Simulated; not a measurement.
# O2Si, r2SCAN: a self-consistent calculation at fixed positions

Program: an electronic-structure code (development build), plane waves with its own PAW datasets. The cell is a known structure type with other elements put in, at an estimated volume. It was generated, and needn't be a real material.

## Input

Lengths are in Å, energies in eV and positions fractional. Keys for the starting density, mixing and convergence are left out.

```yaml
crystal:
  lattice:
    - [3.023392, 0.0, 0.0]
    - [-1.511696, 2.618334, 0.0]
    - [0.0, 0.0, 3.513621]
  atoms:
    - { symbol: O, position: [0.3333, 0.6667, 0.5] }
    - { symbol: O, position: [0.6666, 0.3333, 0.5] }
    - { symbol: Si, position: [0.0, 0.0, 0.0] }
kpoints:
  mp_grid: { grid: [7, 7, 5], shift: [0.0, 0.0, 0.5] }
magnetization:
  spin_polarized: false
scf:
  occupations: { method: fermi_dirac }
  lower_state_search: "off"
hamiltonian:
  pseudopotentials: { kind: paw }
  xc: r2scan
basis:
  ecutwfc: 500
```

## Result

- Free energy: -1765.7312 eV per cell, -588.5771 eV per atom (its zero depends on the PAW datasets)
- Energy extrapolated to zero smearing: -1765.7078 eV per cell
- Valence electrons: 16
- k-points at the start of the run: 48
- Spin: not polarised

Electrons near each atom are the smooth valence density's integral over a sphere (radii in Å: O 0.95, Si 1.40). The spheres may overlap, only waves up to 11 Å⁻¹ are summed, and the values aren't ionic charges.

| Atom | Electrons |
|---|---|
| O 1 | 5.56 |
| O 2 | 5.56 |
| Si 3 | 2.85 |

Long-wave Fourier components of the smooth valence density, as its integral over the cell times exp(-iG·r), in electrons:

| h k l | d, Å | Re | Im |
|---|---|---|---|
| 0 0 1 | 3.514 | -7.97 | 0.00 |
| 1 0 0 | 2.618 | -3.41 | 0.00 |
| 1 -1 0 | 2.618 | -3.41 | 0.00 |
| 0 1 0 | 2.618 | -3.41 | 0.00 |
| 1 0 1 | 2.099 | 3.25 | 0.00 |
| 1 0 -1 | 2.099 | 3.25 | 0.00 |
| 1 -1 1 | 2.099 | 3.25 | 0.00 |
| 1 -1 -1 | 2.099 | 3.25 | 0.00 |
| 0 1 1 | 2.099 | 3.25 | 0.00 |
| 0 1 -1 | 2.099 | 3.25 | 0.00 |
| 0 0 2 | 1.757 | 4.56 | 0.00 |
| 2 -1 0 | 1.512 | 3.64 | 0.00 |
| 1 1 0 | 1.512 | 3.64 | 0.00 |
| 1 -2 0 | 1.512 | 3.64 | 0.00 |

This state isn't known to be the ground state.
